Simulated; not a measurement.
# F12Ni2Pd2, revPBE: a self-consistent calculation at fixed positions

Program: an electronic-structure code (development build), plane waves with its own PAW datasets. The cell is a known structure type with other elements put in, at an estimated volume. It was generated, and needn't be a real material.

## Input

Lengths are in Å, energies in eV and positions fractional. Keys for the starting density, mixing and convergence are left out.

```yaml
crystal:
  lattice:
    - [2.426211, 4.290231, 0.0]
    - [-4.938249, 0.0, 0.0]
    - [-2.359242, -1.377516, 9.200615]
  atoms:
    - { symbol: F, position: [0.3632, 0.2519, 0.1264] }
    - { symbol: F, position: [0.6368, 0.7481, 0.8736] }
    - { symbol: Ni, position: [0.0, 0.0, 0.0] }
    - { symbol: Ni, position: [0.5, 0.5, 0.5] }
    - { symbol: F, position: [0.7091, 0.9583, 0.1262] }
    - { symbol: F, position: [0.2909, 0.0417, 0.8738] }
    - { symbol: F, position: [0.4627, 0.8554, 0.3741] }
    - { symbol: F, position: [0.5373, 0.1446, 0.6259] }
    - { symbol: F, position: [0.999, 0.5848, 0.1287] }
    - { symbol: F, position: [0.001, 0.4152, 0.8713] }
    - { symbol: F, position: [0.0893, 0.196, 0.3709] }
    - { symbol: F, position: [0.9107, 0.804, 0.6291] }
    - { symbol: F, position: [0.7561, 0.4943, 0.3735] }
    - { symbol: F, position: [0.2439, 0.5057, 0.6265] }
    - { symbol: Pd, position: [0.7305, 0.2236, 0.25] }
    - { symbol: Pd, position: [0.2695, 0.7764, 0.75] }
kpoints:
  mp_grid: { grid: [4, 4, 2], shift: [0.0, 0.5, 0.5] }
magnetization:
  spin_polarized: false
scf:
  occupations: { method: fermi_dirac, width: 0.0168 }
  lower_state_search: "off"
hamiltonian:
  pseudopotentials: { kind: paw }
  xc: revpbe
basis:
  ecutwfc: 420
```

## Result

- Free energy: -35349.8949 eV per cell, -2209.3684 eV per atom (its zero depends on the PAW datasets)
- Energy extrapolated to zero smearing: -35349.8843 eV per cell
- Valence electrons: 156
- k-points at the start of the run: 16
- Spin: not polarised

Electrons near each atom are the smooth valence density's integral over a sphere (radii in Å: F 0.96, Ni 1.38, Pd 1.40). The spheres may overlap, only waves up to 11 Å⁻¹ are summed, and the values aren't ionic charges.

| Atom | Electrons |
|---|---|
| F 1 | 6.70 |
| F 2 | 6.70 |
| Ni 3 | 17.58 |
| Ni 4 | 17.60 |
| F 5 | 6.69 |
| F 6 | 6.69 |
| F 7 | 6.70 |
| F 8 | 6.70 |
| F 9 | 6.68 |
| F 10 | 6.68 |
| F 11 | 6.69 |
| F 12 | 6.69 |
| F 13 | 6.70 |
| F 14 | 6.70 |
| Pd 15 | 17.97 |
| Pd 16 | 17.97 |

Long-wave Fourier components of the smooth valence density, as the integral over the cell of the density times exp(-iG·r), in electrons:

| h k l | d, Å | Re | Im |
|---|---|---|---|
| 0 0 2 | 4.600 | 0.16 | 0.00 |
| 0 1 0 | 4.251 | 5.04 | 0.00 |
| 1 0 0 | 4.243 | -3.25 | 0.00 |
| 1 -1 -1 | 4.204 | -1.91 | 0.00 |
| 0 1 1 | 4.097 | 0.57 | 0.00 |
| 1 0 -1 | 4.090 | 0.57 | 0.00 |
| 1 -1 0 | 4.085 | 0.72 | 0.00 |
| 0 1 -1 | 3.659 | 59.1 | 0.00 |
| 1 0 1 | 3.653 | 59.5 | 0.00 |
| 1 -1 -2 | 3.607 | 58.9 | 0.00 |
| 1 -1 1 | 3.393 | 1.91 | 0.00 |
| 0 1 2 | 3.381 | -4.32 | 0.00 |
| 1 0 -2 | 3.378 | 2.47 | 0.00 |
| 0 0 3 | 3.067 | 0.02 | 0.00 |

This state isn't known to be the ground state. Spin polarisation was switched off, and a magnetic state may lie much lower.
